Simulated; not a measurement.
# I6RuLa2, PBE: a self-consistent calculation at fixed positions

Program: an electronic-structure code (development build), plane waves with its own PAW datasets. The cell is a known structure type with other elements put in, then strained and with its atoms displaced. It was generated, and needn't be a real material.

## Input

Lengths are in Å, energies in eV and positions fractional. Keys for the starting density, mixing and convergence are left out.

```yaml
crystal:
  lattice:
    - [0.001502, 5.408026, 5.643841]
    - [5.575541, 0.023337, 5.622007]
    - [5.571776, 5.382427, 0.027102]
  atoms:
    - { symbol: I, position: [0.757212, 0.24922, 0.231849] }
    - { symbol: I, position: [0.240528, 0.777662, 0.210631] }
    - { symbol: I, position: [0.217385, 0.771815, 0.794243] }
    - { symbol: I, position: [0.791136, 0.232165, 0.742501] }
    - { symbol: I, position: [0.240184, 0.242278, 0.74818] }
    - { symbol: I, position: [0.820256, 0.698642, 0.229532] }
    - { symbol: Ru, position: [0.954728, 0.008112, 0.030541] }
    - { symbol: La, position: [0.261155, 0.247786, 0.238676] }
    - { symbol: La, position: [0.733038, 0.786576, 0.73595] }
kpoints:
  mp_grid: { grid: [3, 3, 3], shift: [0.0, 0.5, 0.5] }
magnetization:
  spin_polarized: false
scf:
  occupations: { method: fermi_dirac }
  lower_state_search: "off"
hamiltonian:
  pseudopotentials: { kind: paw }
  xc: pbe
basis:
  ecutwfc: 420
```

## Result

- Free energy: -63460.2117 eV per cell, -7051.1346 eV per atom (its zero depends on the PAW datasets)
- Energy extrapolated to zero smearing: -63459.9828 eV per cell
- Valence electrons: 140
- k-points at the start of the run: 14
- Spin: not polarised

Electrons near each atom are the smooth valence density's integral over a sphere (radii in Å: I 1.40, Ru 1.40, La 1.40). The spheres may overlap, only waves up to 11 Å⁻¹ are summed, and the values aren't ionic charges.

| Atom | Electrons |
|---|---|
| I 1 | 15.17 |
| I 2 | 15.16 |
| I 3 | 15.13 |
| I 4 | 15.18 |
| I 5 | 15.08 |
| I 6 | 15.14 |
| Ru 7 | 15.51 |
| La 8 | 8.08 |
| La 9 | 8.07 |

Long-wave Fourier components of the smooth valence density, as its integral over the cell times exp(-iG·r), in electrons:

| h k l | d, Å | Re | Im |
|---|---|---|---|
| 1 1 1 | 6.397 | 23.1 | 0.47 |
| 1 0 0 | 6.395 | 27.8 | 2.36 |
| 0 1 0 | 6.361 | 18.5 | -1.98 |
| 0 0 1 | 6.355 | 24.2 | -2.63 |
| 1 1 0 | 5.619 | 26.8 | 1.37 |
| 0 1 1 | 5.573 | 26.5 | 11.7 |
| 1 0 1 | 5.383 | 27.3 | -4.95 |
| 1 2 1 | 3.959 | 0.04 | -4.80 |
| 1 0 -1 | 3.955 | -0.03 | 1.14 |
| 2 1 1 | 3.905 | 0.12 | 9.09 |
| 1 -1 0 | 3.873 | -4.05 | -4.75 |
| 1 1 2 | 3.871 | 0.62 | 1.80 |
| 0 1 -1 | 3.870 | -0.82 | 1.32 |
| 2 2 1 | 3.381 | 12.0 | 2.17 |

This state isn't known to be the ground state.
